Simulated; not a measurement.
# Ga4ErV2, a composed functional: a self-consistent calculation at fixed positions

Program: an electronic-structure code (development build), plane waves with its own PAW datasets. The cell is strained, with displaced atoms. It was generated, and needn't be a real material.

## Input

Lengths are in Å, energies in eV and positions fractional. Keys for the starting density, mixing and convergence are left out.

```yaml
crystal:
  lattice:
    - [0.114578, 0.034542, 5.336394]
    - [3.292906, -3.148661, 2.718516]
    - [3.352466, 3.322799, -2.574445]
  atoms:
    - { symbol: Ga, position: [0.356665, 0.976687, 0.60577] }
    - { symbol: Ga, position: [0.325073, 0.37238, 0.046657] }
    - { symbol: Ga, position: [0.640586, 0.012474, 0.316961] }
    - { symbol: Ga, position: [0.647513, 0.571353, 0.937731] }
    - { symbol: Er, position: [0.048477, 0.956345, 0.985998] }
    - { symbol: V, position: [0.691301, 0.535439, 0.414037] }
    - { symbol: V, position: [0.234701, 0.487185, 0.538676] }
kpoints:
  mp_grid: { grid: [4, 4, 4], shift: [0.0, 0.5, 0.5] }
magnetization:
  spin_polarized: false
scf:
  occupations: { method: fermi_dirac }
  lower_state_search: standard
hamiltonian:
  pseudopotentials: { kind: paw }
  xc: { exchange: r2scan, correlation: pbe }
basis:
  ecutwfc: 500
```

## Result

- Free energy: -33086.3962 eV per cell, -4726.6280 eV per atom (its zero depends on the PAW datasets)
- Energy extrapolated to zero smearing: -33086.1552 eV per cell
- Valence electrons: 100
- k-points at the start of the run: 32
- Spin: not polarised

Electrons near each atom are the smooth valence density's integral over a sphere (radii in Å: Ga 1.40, Er 1.40, V 1.40). The spheres may overlap, only waves up to 11 Å⁻¹ are summed, and the values aren't ionic charges.

| Atom | Electrons |
|---|---|
| Ga 1 | 12.36 |
| Ga 2 | 12.66 |
| Ga 3 | 12.57 |
| Ga 4 | 12.42 |
| Er 5 | 20.10 |
| V 6 | 12.30 |
| V 7 | 12.17 |

Long-wave Fourier components of the smooth valence density, as its integral over the cell times exp(-iG·r), in electrons:

| h k l | d, Å | Re | Im |
|---|---|---|---|
| 0 0 1 | 4.769 | 6.07 | -3.63 |
| 0 1 0 | 4.525 | 0.68 | 3.99 |
| 1 1 0 | 4.245 | 4.33 | -1.47 |
| 1 0 0 | 4.146 | -10.6 | -6.94 |
| 1 1 -1 | 4.099 | 10.1 | -2.30 |
| 1 0 -1 | 4.072 | 1.64 | -6.11 |
| 0 1 1 | 3.317 | 0.79 | -1.05 |
| 0 1 -1 | 3.249 | 9.22 | 0.21 |
| 1 1 1 | 2.679 | 28.7 | 5.26 |
| 2 1 -1 | 2.666 | 30.1 | -7.11 |
| 1 0 1 | 2.635 | 23.1 | 2.37 |
| 1 0 -2 | 2.579 | 36.0 | -13.6 |
| 1 2 0 | 2.578 | 17.4 | 7.37 |
| 1 1 -2 | 2.570 | 5.29 | -9.88 |

This state isn't known to be the ground state.
